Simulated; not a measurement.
# O8BaSrCo4, r2SCAN +U: a self-consistent calculation at fixed positions

Program: an electronic-structure code (development build), plane waves with its own PAW datasets. The cell is a known structure type with other elements put in, then strained and with its atoms displaced. It was generated, and needn't be a real material.

## Input

Lengths are in Å, energies in eV and positions fractional. Keys for the starting density, mixing and convergence are left out.

```yaml
crystal:
  lattice:
    - [5.586648, -0.102326, 0.106718]
    - [-2.881941, 4.616049, -0.01456]
    - [0.159073, 0.066781, 8.69474]
  atoms:
    - { symbol: O, position: [0.380113, 0.712775, 0.998176] }
    - { symbol: O, position: [0.642738, 0.338034, 0.990968] }
    - { symbol: Ba, position: [0.012663, 0.045769, 0.987564] }
    - { symbol: O, position: [0.322209, 0.014633, 0.282924] }
    - { symbol: O, position: [0.98491, 0.34935, 0.282803] }
    - { symbol: O, position: [0.629152, 0.655267, 0.307601] }
    - { symbol: O, position: [0.964042, 0.639325, 0.688288] }
    - { symbol: O, position: [0.684185, 0.024331, 0.709706] }
    - { symbol: O, position: [0.304649, 0.34742, 0.7117] }
    - { symbol: Sr, position: [0.024182, 0.03133, 0.489283] }
    - { symbol: Co, position: [0.329014, 0.646274, 0.20653] }
    - { symbol: Co, position: [0.319994, 0.636451, 0.774801] }
    - { symbol: Co, position: [0.652601, 0.325092, 0.772169] }
    - { symbol: Co, position: [0.666715, 0.330004, 0.226167] }
kpoints:
  mp_grid: { grid: [4, 4, 2], shift: [0.0, 0.5, 0.5] }
magnetization:
  spin_polarized: false
scf:
  occupations: { method: cold, width: 0.032 }
  lower_state_search: "off"
hamiltonian:
  pseudopotentials: { kind: paw }
  xc: r2scan
  hubbard:
    projectors: all-electron-ortho-atomic
    sites: [{ species: Co, l: d, u_eff: 3.54 }]
basis:
  ecutwfc: 500
```

## Result

- Free energy: -34581.2033 eV per cell, -2470.0859 eV per atom (its zero depends on the PAW datasets)
- Energy extrapolated to zero smearing: -34581.2033 eV per cell
- Valence electrons: 136
- k-points at the start of the run: 16
- Spin: not polarised

Electrons near each atom are the smooth valence density's integral over a sphere (radii in Å: O 0.95, Ba 1.40, Sr 1.40, Co 1.39). The spheres may overlap, only waves up to 11 Å⁻¹ are summed, and the values aren't ionic charges.

| Atom | Electrons |
|---|---|
| O 1 | 5.62 |
| O 2 | 5.57 |
| Ba 3 | 7.31 |
| O 4 | 5.63 |
| O 5 | 5.70 |
| O 6 | 5.58 |
| O 7 | 5.61 |
| O 8 | 5.62 |
| O 9 | 5.79 |
| Sr 10 | 7.99 |
| Co 11 | 17.20 |
| Co 12 | 17.37 |
| Co 13 | 17.33 |
| Co 14 | 17.14 |

Eigenvalues of the Hubbard occupation matrices (for one spin):

- Co 11 3d: 0.33 0.38 0.95 0.99 0.99
- Co 12 3d: 0.34 0.39 0.96 0.98 0.99
- Co 13 3d: 0.34 0.38 0.95 0.98 0.99
- Co 14 3d: 0.32 0.38 0.96 0.98 0.99

Long-wave Fourier components of the smooth valence density, as its integral over the cell times exp(-iG·r), in electrons:

| h k l | d, Å | Re | Im |
|---|---|---|---|
| 0 0 1 | 8.689 | 13.4 | 0.73 |
| 1 -1 0 | 4.844 | -18.3 | 3.60 |
| 1 0 0 | 4.682 | -22.8 | -1.72 |
| 0 1 0 | 4.562 | -25.7 | -6.94 |
| 0 0 2 | 4.345 | -57.4 | -1.76 |
| 1 -1 1 | 4.274 | -11.6 | 3.45 |
| 1 0 1 | 4.193 | -13.8 | -1.03 |
| 1 -1 -1 | 4.189 | -8.93 | 1.84 |
| 0 1 1 | 4.068 | -8.05 | -0.58 |
| 1 0 -1 | 4.053 | -12.7 | -2.62 |
| 0 1 -1 | 4.011 | -10.6 | 1.66 |
| 1 -1 2 | 3.273 | 29.3 | 3.76 |
| 1 0 2 | 3.251 | 23.6 | -0.79 |
| 1 -1 -2 | 3.197 | 24.6 | -4.71 |

This state isn't known to be the ground state.
